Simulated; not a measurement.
# S8Cu4Sm4, LDA: a self-consistent calculation at fixed positions

Program: an electronic-structure code (development build), plane waves with its own PAW datasets. The cell is a known structure type with other elements put in, at an estimated volume. It was generated, and needn't be a real material.

## Input

Lengths are in Å, energies in eV and positions fractional. Keys for the starting density, mixing and convergence are left out.

```yaml
crystal:
  lattice:
    - [6.399585, 0.0, 0.0]
    - [0.0, 7.087981, 0.0]
    - [-0.841053, 0.0, 6.737964]
  atoms:
    - { symbol: S, position: [0.0984, 0.38962, 0.2814] }
    - { symbol: S, position: [0.9016, 0.88962, 0.2186] }
    - { symbol: S, position: [0.9016, 0.61038, 0.7186] }
    - { symbol: S, position: [0.0984, 0.11038, 0.7814] }
    - { symbol: Cu, position: [0.0755, 0.6604, 0.0504] }
    - { symbol: Cu, position: [0.9245, 0.1604, 0.4496] }
    - { symbol: Cu, position: [0.9245, 0.3396, 0.9496] }
    - { symbol: Cu, position: [0.0755, 0.8396, 0.5504] }
    - { symbol: Sm, position: [0.30583, 0.04681, 0.19861] }
    - { symbol: Sm, position: [0.69417, 0.54681, 0.30139] }
    - { symbol: Sm, position: [0.69417, 0.95319, 0.80139] }
    - { symbol: Sm, position: [0.30583, 0.45319, 0.69861] }
    - { symbol: S, position: [0.5768, 0.27476, 0.9992] }
    - { symbol: S, position: [0.4232, 0.77476, 0.5008] }
    - { symbol: S, position: [0.4232, 0.72524, 0.0008] }
    - { symbol: S, position: [0.5768, 0.22524, 0.4992] }
kpoints:
  mp_grid: { grid: [3, 3, 3], shift: [0.5, 0.0, 0.0] }
magnetization:
  spin_polarized: false
scf:
  occupations: { method: fermi_dirac, width: 0.0129 }
  lower_state_search: "off"
hamiltonian:
  pseudopotentials: { kind: paw }
  xc: lda
basis:
  ecutwfc: 420
```

## Result

- Free energy: -65376.3762 eV per cell, -4086.0235 eV per atom (its zero depends on the PAW datasets)
- Energy extrapolated to zero smearing: -65376.3006 eV per cell
- Valence electrons: 188
- k-points at the start of the run: 10
- Spin: not polarised

Electrons near each atom are the smooth valence density's integral over a sphere (radii in Å: S 1.32, Cu 1.40, Sm 1.40). The spheres may overlap, only waves up to 11 Å⁻¹ are summed, and the values aren't ionic charges.

| Atom | Electrons |
|---|---|
| S 1 | 5.39 |
| S 2 | 5.39 |
| S 3 | 5.39 |
| S 4 | 5.39 |
| Cu 5 | 18.69 |
| Cu 6 | 18.69 |
| Cu 7 | 18.69 |
| Cu 8 | 18.69 |
| Sm 9 | 13.71 |
| Sm 10 | 13.71 |
| Sm 11 | 13.71 |
| Sm 12 | 13.71 |
| S 13 | 5.39 |
| S 14 | 5.39 |
| S 15 | 5.39 |
| S 16 | 5.39 |

Long-wave Fourier components of the smooth valence density, as its integral over the cell times exp(-iG·r), in electrons:

| h k l | d, Å | Re | Im |
|---|---|---|---|
| 1 0 0 | 6.350 | 43.0 | 0.00 |
| 0 1 1 | 4.883 | -19.7 | 0.00 |
| 0 1 -1 | 4.883 | -19.7 | 0.00 |
| 1 1 0 | 4.730 | 14.6 | 0.00 |
| 1 -1 0 | 4.730 | -14.6 | 0.00 |
| 1 1 -1 | 4.051 | -4.00 | 0.00 |
| 1 -1 -1 | 4.051 | -4.00 | 0.00 |
| 1 1 1 | 3.713 | -53.4 | 0.00 |
| 1 -1 1 | 3.713 | -53.4 | 0.00 |
| 0 2 0 | 3.544 | -4.01 | 0.00 |
| 0 0 2 | 3.369 | 19.5 | 0.00 |
| 2 0 0 | 3.175 | 17.3 | 0.00 |
| 1 0 -2 | 3.142 | 67.7 | 0.00 |
| 0 2 1 | 3.137 | -24.8 | 0.00 |

This state isn't known to be the ground state.
